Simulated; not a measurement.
# TiInNi2, PBE: a self-consistent calculation at fixed positions

Program: an electronic-structure code (development build), plane waves with its own PAW datasets. The cell is a known structure type with other elements put in, at an estimated volume. It was generated, and needn't be a real material.

## Input

Lengths are in Å, energies in eV and positions fractional. Keys for the starting density, mixing and convergence are left out.

```yaml
crystal:
  lattice:
    - [0.0, 2.999266, 2.999266]
    - [2.999266, 0.0, 2.999266]
    - [2.999266, 2.999266, 0.0]
  atoms:
    - { symbol: Ti, position: [0.5, 0.5, 0.5] }
    - { symbol: In, position: [0.0, 0.0, 0.0] }
    - { symbol: Ni, position: [0.25, 0.25, 0.25] }
    - { symbol: Ni, position: [0.75, 0.75, 0.75] }
kpoints:
  mp_grid: { grid: [5, 5, 5], shift: [0.0, 0.0, 0.0] }
magnetization:
  spin_polarized: false
scf:
  occupations: { method: fermi_dirac }
  lower_state_search: "off"
hamiltonian:
  pseudopotentials: { kind: paw }
  xc: pbe
basis:
  ecutwfc: 420
```

## Result

- Free energy: -19778.2676 eV per cell, -4944.5669 eV per atom (its zero depends on the PAW datasets)
- Energy extrapolated to zero smearing: -19778.2095 eV per cell
- Valence electrons: 61
- k-points at the start of the run: 10
- Spin: not polarised

Electrons near each atom are the smooth valence density's integral over a sphere (radii in Å: Ti 1.40, In 1.40, Ni 1.38). The spheres may overlap, only waves up to 11 Å⁻¹ are summed, and the values aren't ionic charges.

| Atom | Electrons |
|---|---|
| Ti 1 | 11.13 |
| In 2 | 12.01 |
| Ni 3 | 17.92 |
| Ni 4 | 17.92 |

Long-wave Fourier components of the smooth valence density, as its integral over the cell times exp(-iG·r), in electrons:

| h k l | d, Å | Re | Im |
|---|---|---|---|
| 0 0 1 | 3.463 | 0.41 | 0.00 |
| 0 1 0 | 3.463 | 0.41 | 0.00 |
| 1 0 0 | 3.463 | 0.41 | 0.00 |
| 1 1 1 | 3.463 | 0.41 | 0.00 |
| 0 1 1 | 2.999 | -12.4 | 0.00 |
| 1 0 1 | 2.999 | -12.4 | 0.00 |
| 1 1 0 | 2.999 | -12.4 | 0.00 |
| 0 1 -1 | 2.121 | 32.2 | 0.00 |
| 1 0 -1 | 2.121 | 32.2 | 0.00 |
| 1 1 2 | 2.121 | 32.2 | 0.00 |
| 1 2 1 | 2.121 | 32.2 | 0.00 |
| 1 -1 0 | 2.121 | 32.2 | 0.00 |
| 2 1 1 | 2.121 | 32.2 | 0.00 |
| 0 1 2 | 1.809 | -0.13 | 0.00 |

This state isn't known to be the ground state.
